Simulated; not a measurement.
# Te4K4Na4, r2SCAN: a self-consistent calculation at fixed positions

Program: an electronic-structure code (development build), plane waves with its own PAW datasets. The cell is a known structure type with other elements put in, at an estimated volume, with no exact symmetry. It was generated, and needn't be a real material.

## Input

Lengths are in Å, energies in eV and positions fractional. Keys for the starting density, mixing and convergence are left out.

```yaml
crystal:
  lattice:
    - [8.54671701, 0.02677024, 0.05911665]
    - [0.01612956, 5.12301285, -0.05021865]
    - [0.06427747, -0.09062633, 9.13881854]
  atoms:
    - { symbol: Te, position: [0.296156, 0.268861, 0.918805] }
    - { symbol: Te, position: [0.222866, 0.748613, 0.388259] }
    - { symbol: Te, position: [0.777025, 0.258509, 0.596688] }
    - { symbol: Te, position: [0.720693, 0.67959, 0.084399] }
    - { symbol: K, position: [0.023713, 0.226388, 0.18143] }
    - { symbol: K, position: [0.503049, 0.763246, 0.7146] }
    - { symbol: K, position: [0.498748, 0.256767, 0.31496] }
    - { symbol: K, position: [0.972068, 0.791745, 0.794737] }
    - { symbol: Na, position: [0.152665, 0.214701, 0.558851] }
    - { symbol: Na, position: [0.343151, 0.753102, 0.06233] }
    - { symbol: Na, position: [0.650398, 0.247372, 0.925906] }
    - { symbol: Na, position: [0.847684, 0.723183, 0.415904] }
kpoints:
  mp_grid: { grid: [2, 4, 2], shift: [0.5, 0.0, 0.0] }
magnetization:
  spin_polarized: false
scf:
  occupations: { method: gaussian, width: 0.0557 }
  lower_state_search: "off"
hamiltonian:
  pseudopotentials: { kind: paw }
  xc: r2scan
basis:
  ecutwfc: 500
```

## Result

- Free energy: -40117.5479 eV per cell, -3343.1290 eV per atom (its zero depends on the PAW datasets)
- Energy extrapolated to zero smearing: -40117.5479 eV per cell
- Valence electrons: 136
- k-points at the start of the run: 8
- Spin: not polarised

Electrons near each atom are the smooth valence density's integral over a sphere (radii in Å: Te 1.40, K 1.40, Na 1.40). The spheres may overlap, only waves up to 11 Å⁻¹ are summed, and the values aren't ionic charges.

| Atom | Electrons |
|---|---|
| Te 1 | 14.22 |
| Te 2 | 14.20 |
| Te 3 | 14.20 |
| Te 4 | 14.21 |
| K 5 | 7.84 |
| K 6 | 7.83 |
| K 7 | 7.83 |
| K 8 | 7.83 |
| Na 9 | 8.26 |
| Na 10 | 8.33 |
| Na 11 | 8.36 |
| Na 12 | 8.25 |

Long-wave Fourier components of the smooth valence density, as the integral over the cell of the density times exp(-iG·r), in electrons:

| h k l | d, Å | Re | Im |
|---|---|---|---|
| 0 0 1 | 9.137 | 3.15 | -1.17 |
| 1 0 0 | 8.546 | -2.09 | 0.48 |
| 1 0 1 | 6.285 | -22.2 | -2.68 |
| 1 0 -1 | 6.198 | -11.0 | 1.37 |
| 0 1 0 | 5.122 | -4.30 | -1.28 |
| 0 0 2 | 4.568 | 18.0 | 3.07 |
| 0 1 -1 | 4.506 | -19.9 | -3.98 |
| 0 1 1 | 4.431 | 10.5 | 4.91 |
| 1 1 0 | 4.406 | 3.35 | -4.99 |
| 1 -1 0 | 4.381 | 4.01 | -8.25 |
| 2 0 0 | 4.273 | -29.8 | 2.27 |
| 1 0 2 | 4.053 | 21.3 | -4.72 |
| 1 0 -2 | 4.006 | -23.8 | 3.10 |
| 1 -1 1 | 3.988 | 14.1 | 0.16 |

This state isn't known to be the ground state.
